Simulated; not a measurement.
# Ni4Na8O8, PBE +U: a self-consistent calculation at fixed positions

Program: an electronic-structure code (development build), plane waves with its own PAW datasets. The cell matches entry 1528248 of the Crystallography Open Database, at 1.038 times its volume per atom.

## Input

Lengths are in Å, energies in eV and positions fractional. Keys for the starting density, mixing and convergence are left out.

```yaml
crystal:
  lattice:
    - [2.85564542, 0.0, 0.0]
    - [1.42782271, -5.13408591, -8.38466101]
    - [1.42782271, 5.13408591, -8.38466101]
  atoms:
    - { symbol: Ni, position: [0.0, 0.8781, 0.1219] }
    - { symbol: Ni, position: [0.5, 0.3781, 0.6219] }
    - { symbol: Ni, position: [0.25, 0.8719, 0.6281] }
    - { symbol: Ni, position: [0.75, 0.3719, 0.1281] }
    - { symbol: Na, position: [0.4237, 0.1819, 0.9707] }
    - { symbol: Na, position: [0.9237, 0.6819, 0.4707] }
    - { symbol: Na, position: [0.1737, 0.2207, 0.4319] }
    - { symbol: Na, position: [0.6737, 0.7207, 0.9319] }
    - { symbol: Na, position: [0.3347, 0.5174, 0.8132] }
    - { symbol: Na, position: [0.8347, 0.0174, 0.3132] }
    - { symbol: Na, position: [0.0847, 0.0632, 0.7674] }
    - { symbol: Na, position: [0.5847, 0.5632, 0.2674] }
    - { symbol: O, position: [0.29505, 0.22505, 0.18485] }
    - { symbol: O, position: [0.79505, 0.72505, 0.68485] }
    - { symbol: O, position: [0.04505, 0.43485, 0.47505] }
    - { symbol: O, position: [0.54505, 0.93485, 0.97505] }
    - { symbol: O, position: [0.2039, 0.5166, 0.0756] }
    - { symbol: O, position: [0.7039, 0.0166, 0.5756] }
    - { symbol: O, position: [0.4539, 0.8256, 0.2666] }
    - { symbol: O, position: [0.9539, 0.3256, 0.7666] }
kpoints:
  mp_grid: { grid: [6, 2, 2], shift: [0.0, 0.0, 0.0] }
magnetization:
  spin_polarized: true
scf:
  occupations: { method: fermi_dirac }
hamiltonian:
  pseudopotentials: { kind: paw }
  xc: pbe
  hubbard:
    projectors: all-electron-ortho-atomic
    sites: [{ species: Ni, l: d, u_eff: 4.84 }]
basis:
  ecutwfc: 420
```

## Result

- Free energy: -39786.8637 eV per cell, -1989.3432 eV per atom (its zero depends on the PAW datasets)
- Energy extrapolated to zero smearing: -39786.8637 eV per cell
- Valence electrons: 192
- k-points at the start of the run: 12
- Spin: collinear, with every site's spin moment under 0.01 μB

Electrons near each atom are the smooth valence density's integral over a sphere (radii in Å: Ni 1.38, Na 1.40, O 0.95). The spheres may overlap, only waves up to 11 Å⁻¹ are summed, and the values aren't ionic charges.

| Atom | Electrons |
|---|---|
| Ni 1 | 18.29 |
| Ni 2 | 18.29 |
| Ni 3 | 18.29 |
| Ni 4 | 18.29 |
| Na 5 | 8.47 |
| Na 6 | 8.47 |
| Na 7 | 8.47 |
| Na 8 | 8.47 |
| Na 9 | 8.40 |
| Na 10 | 8.40 |
| Na 11 | 8.40 |
| Na 12 | 8.40 |
| O 13 | 5.65 |
| O 14 | 5.65 |
| O 15 | 5.65 |
| O 16 | 5.65 |
| O 17 | 5.65 |
| O 18 | 5.65 |
| O 19 | 5.65 |
| O 20 | 5.65 |

Long-wave Fourier components of the smooth valence density, as its integral over the cell times exp(-iG·r), in electrons:

| h k l | d, Å | Re | Im |
|---|---|---|---|
| 0 1 -1 | 5.134 | 2.02 | 0.00 |
| 0 0 2 | 4.378 | -2.76 | -42.0 |
| 0 2 0 | 4.378 | 2.76 | 42.0 |
| 0 2 2 | 4.192 | 52.8 | -2.97 |
| 0 1 3 | 3.247 | 4.77 | 20.0 |
| 0 3 1 | 3.247 | 4.77 | 20.0 |
| 1 0 1 | 2.751 | 12.5 | 0.00 |
| 1 1 0 | 2.751 | 12.5 | 0.00 |
| 1 0 -1 | 2.614 | -22.5 | 19.1 |
| 1 1 2 | 2.614 | -22.5 | -19.1 |
| 1 2 1 | 2.614 | 22.5 | 19.1 |
| 1 -1 0 | 2.614 | 22.5 | -19.1 |
| 0 2 -2 | 2.567 | -66.7 | 0.00 |
| 0 2 4 | 2.455 | 5.76 | -92.6 |

This state isn't known to be the ground state.
